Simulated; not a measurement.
# Ag2Hg2As2S6, revPBE: a self-consistent calculation at fixed positions

Program: an electronic-structure code (development build), plane waves with its own PAW datasets. The cell is strained, with displaced atoms. It was generated, and needn't be a real material.

## Input

Lengths are in Å, energies in eV and positions fractional. Keys for the starting density, mixing and convergence are left out.

```yaml
crystal:
  lattice:
    - [-7.683671, -0.007919, 0.033823]
    - [-1.422234, -5.622824, 2.991666]
    - [-1.410675, 5.628911, 3.008518]
  atoms:
    - { symbol: Ag, position: [0.718333, 0.984734, 0.007454] }
    - { symbol: Ag, position: [0.240949, 0.978325, 0.961789] }
    - { symbol: Hg, position: [0.180964, 0.697351, 0.342577] }
    - { symbol: Hg, position: [0.706681, 0.33205, 0.673361] }
    - { symbol: As, position: [0.714052, 0.694925, 0.398244] }
    - { symbol: As, position: [0.22989, 0.374556, 0.625141] }
    - { symbol: S, position: [0.551664, 0.448001, 0.465418] }
    - { symbol: S, position: [0.098728, 0.404913, 0.395835] }
    - { symbol: S, position: [0.005149, 0.169104, 0.724923] }
    - { symbol: S, position: [0.523729, 0.77633, 0.199468] }
    - { symbol: S, position: [0.604886, 0.989662, 0.698482] }
    - { symbol: S, position: [0.069251, 0.760182, 0.027631] }
kpoints:
  mp_grid: { grid: [3, 4, 4], shift: [0.5, 0.5, 0.5] }
magnetization:
  spin_polarized: false
scf:
  occupations: { method: fermi_dirac }
  lower_state_search: "off"
hamiltonian:
  pseudopotentials: { kind: paw }
  xc: revpbe
basis:
  ecutwfc: 420
```

## Result

- Free energy: -57984.9564 eV per cell, -4832.0797 eV per atom (its zero depends on the PAW datasets)
- Energy extrapolated to zero smearing: -57984.9558 eV per cell
- Valence electrons: 144
- k-points at the start of the run: 24
- Spin: not polarised

Electrons near each atom are the smooth valence density's integral over a sphere (radii in Å: Ag 1.40, Hg 1.40, As 1.40, S 1.32). The spheres may overlap, only waves up to 11 Å⁻¹ are summed, and the values aren't ionic charges.

| Atom | Electrons |
|---|---|
| Ag 1 | 17.98 |
| Ag 2 | 18.06 |
| Hg 3 | 18.67 |
| Hg 4 | 18.72 |
| As 5 | 14.88 |
| As 6 | 14.21 |
| S 7 | 5.45 |
| S 8 | 5.69 |
| S 9 | 5.27 |
| S 10 | 5.29 |
| S 11 | 6.21 |
| S 12 | 5.44 |

Long-wave Fourier components of the smooth valence density, as the integral over the cell of the density times exp(-iG·r), in electrons:

| h k l | d, Å | Re | Im |
|---|---|---|---|
| 1 0 0 | 6.934 | -1.08 | 0.73 |
| 0 1 -1 | 5.626 | 8.44 | 3.01 |
| 0 0 1 | 5.292 | -8.39 | 5.28 |
| 1 0 1 | 5.283 | -8.07 | -5.16 |
| 1 1 0 | 5.282 | 5.05 | 6.23 |
| 0 1 0 | 5.279 | 5.16 | 9.48 |
| 1 1 -1 | 4.375 | -4.46 | -7.49 |
| 1 -1 1 | 4.362 | -2.51 | -2.71 |
| 1 0 -1 | 3.599 | 8.05 | 1.74 |
| 2 1 0 | 3.594 | 1.06 | 2.36 |
| 1 -1 0 | 3.592 | -9.51 | 2.24 |
| 2 0 1 | 3.591 | -5.35 | 2.83 |
| 2 0 0 | 3.467 | -54.7 | -43.8 |
| 1 1 1 | 3.318 | 6.71 | 2.48 |

This state isn't known to be the ground state.
